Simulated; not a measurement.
# La2Te6Er2, a composed functional: a self-consistent calculation at fixed positions

Program: an electronic-structure code (development build), plane waves with its own PAW datasets. The cell is a known structure type with other elements put in, at an estimated volume. It was generated, and needn't be a real material.

## Input

Lengths are in Å, energies in eV and positions fractional. Keys for the starting density, mixing and convergence are left out.

```yaml
crystal:
  lattice:
    - [4.295542, 0.0, 0.0]
    - [2.147771, -6.924097, 0.0]
    - [0.0, 0.0, -10.504067]
  atoms:
    - { symbol: La, position: [0.74759, 0.50482, 0.75] }
    - { symbol: La, position: [0.25241, 0.49518, 0.25] }
    - { symbol: Te, position: [0.0831, 0.8338, 0.75] }
    - { symbol: Te, position: [0.9169, 0.1662, 0.25] }
    - { symbol: Er, position: [0.0, 0.0, 0.0] }
    - { symbol: Er, position: [0.0, 0.0, 0.5] }
    - { symbol: Te, position: [0.35719, 0.28562, 0.9393] }
    - { symbol: Te, position: [0.64281, 0.71438, 0.4393] }
    - { symbol: Te, position: [0.64281, 0.71438, 0.0607] }
    - { symbol: Te, position: [0.35719, 0.28562, 0.5607] }
kpoints:
  mp_grid: { grid: [5, 3, 2], shift: [0.0, 0.0, 0.0] }
magnetization:
  spin_polarized: false
scf:
  occupations: { method: fermi_dirac }
  lower_state_search: standard
hamiltonian:
  pseudopotentials: { kind: paw }
  xc: { exchange: r2scan, correlation: pbe }
basis:
  ecutwfc: 500
```

## Result

- Free energy: -78701.0395 eV per cell, -7870.1039 eV per atom (its zero depends on the PAW datasets)
- Energy extrapolated to zero smearing: -78700.6606 eV per cell
- Valence electrons: 162
- k-points at the start of the run: 16
- Spin: not polarised

Electrons near each atom are the smooth valence density's integral over a sphere (radii in Å: La 1.40, Te 1.40, Er 1.40). The spheres may overlap, only waves up to 11 Å⁻¹ are summed, and the values aren't ionic charges.

| Atom | Electrons |
|---|---|
| La 1 | 8.12 |
| La 2 | 8.12 |
| Te 3 | 14.33 |
| Te 4 | 14.33 |
| Er 5 | 19.99 |
| Er 6 | 19.99 |
| Te 7 | 14.25 |
| Te 8 | 14.25 |
| Te 9 | 14.25 |
| Te 10 | 14.25 |

Long-wave Fourier components of the smooth valence density, as its integral over the cell times exp(-iG·r), in electrons:

| h k l | d, Å | Re | Im |
|---|---|---|---|
| 0 1 0 | 6.924 | 24.1 | 0.00 |
| 0 1 1 | 5.781 | -4.33 | 0.00 |
| 0 1 -1 | 5.781 | 4.33 | 0.00 |
| 0 0 2 | 5.252 | 34.1 | 0.00 |
| 0 1 2 | 4.184 | 26.9 | 0.00 |
| 0 1 -2 | 4.184 | 26.9 | 0.00 |
| 1 0 0 | 4.103 | 24.8 | 0.00 |
| 1 1 0 | 4.103 | 24.8 | 0.00 |
| 1 0 1 | 3.821 | 13.5 | 0.00 |
| 1 0 -1 | 3.821 | -13.5 | 0.00 |
| 1 1 1 | 3.821 | -13.5 | 0.00 |
| 1 1 -1 | 3.821 | 13.5 | 0.00 |
| 0 2 0 | 3.462 | -7.38 | 0.00 |
| 0 2 1 | 3.288 | -23.7 | 0.00 |

This state isn't known to be the ground state.
